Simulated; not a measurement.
# S5Pb2Na5, PBE: a self-consistent calculation at fixed positions

Program: an electronic-structure code (development build), plane waves with its own PAW datasets. The cell is a known structure type with other elements put in, at an estimated volume. It was generated, and needn't be a real material.

## Input

Lengths are in Å, energies in eV and positions fractional. Keys for the starting density, mixing and convergence are left out.

```yaml
crystal:
  lattice:
    - [0.0, 0.0, 6.503505]
    - [4.781989, -4.781989, 3.251752]
    - [4.781989, 4.781989, -3.251752]
  atoms:
    - { symbol: S, position: [0.0, 0.3101, 0.3101] }
    - { symbol: S, position: [0.3101, 0.6899, 0.3101] }
    - { symbol: S, position: [0.0, 0.6899, 0.6899] }
    - { symbol: S, position: [0.6899, 0.3101, 0.6899] }
    - { symbol: Pb, position: [0.733, 0.5, 0.5] }
    - { symbol: Pb, position: [0.233, 0.5, 0.5] }
    - { symbol: S, position: [0.506, 0.0, 0.0] }
    - { symbol: Na, position: [0.971, 0.0, 0.0] }
    - { symbol: Na, position: [0.5203, 0.0, 0.4166] }
    - { symbol: Na, position: [0.5203, 0.5834, 0.0] }
    - { symbol: Na, position: [0.1037, 0.0, 0.5834] }
    - { symbol: Na, position: [0.1037, 0.4166, 0.0] }
kpoints:
  mp_grid: { grid: [4, 3, 3], shift: [0.5, 0.0, 0.0] }
magnetization:
  spin_polarized: false
scf:
  occupations: { method: fermi_dirac }
  lower_state_search: "off"
hamiltonian:
  pseudopotentials: { kind: paw }
  xc: pbe
basis:
  ecutwfc: 420
```

## Result

- Free energy: -35759.2907 eV per cell, -2979.9409 eV per atom (its zero depends on the PAW datasets)
- Energy extrapolated to zero smearing: -35759.1995 eV per cell
- Valence electrons: 103
- k-points at the start of the run: 12
- Spin: not polarised

Electrons near each atom are the smooth valence density's integral over a sphere (radii in Å: S 1.32, Pb 1.40, Na 1.40). The spheres may overlap, only waves up to 11 Å⁻¹ are summed, and the values aren't ionic charges.

| Atom | Electrons |
|---|---|
| S 1 | 5.49 |
| S 2 | 5.49 |
| S 3 | 5.49 |
| S 4 | 5.49 |
| Pb 5 | 12.42 |
| Pb 6 | 12.42 |
| S 7 | 5.12 |
| Na 8 | 8.21 |
| Na 9 | 8.21 |
| Na 10 | 8.21 |
| Na 11 | 8.21 |
| Na 12 | 8.21 |

Long-wave Fourier components of the smooth valence density, as its integral over the cell times exp(-iG·r), in electrons:

| h k l | d, Å | Re | Im |
|---|---|---|---|
| 0 1 0 | 6.763 | -15.8 | 0.00 |
| 0 0 1 | 6.763 | -15.8 | 0.00 |
| 1 0 0 | 5.378 | 5.74 | -5.95 |
| 1 1 0 | 5.378 | 5.74 | -5.95 |
| 1 0 -1 | 5.378 | 5.74 | -5.95 |
| 1 1 -1 | 5.378 | 5.74 | -5.95 |
| 0 1 1 | 4.782 | 9.32 | 0.00 |
| 0 1 -1 | 4.782 | 9.32 | 0.00 |
| 1 2 0 | 3.574 | -1.75 | 7.31 |
| 1 -1 0 | 3.574 | -1.75 | 7.31 |
| 1 0 1 | 3.574 | -1.75 | 7.31 |
| 1 1 1 | 3.574 | -1.75 | 7.31 |
| 1 -1 -1 | 3.574 | -1.75 | 7.31 |
| 1 0 -2 | 3.574 | -1.75 | 7.31 |

This state isn't known to be the ground state.
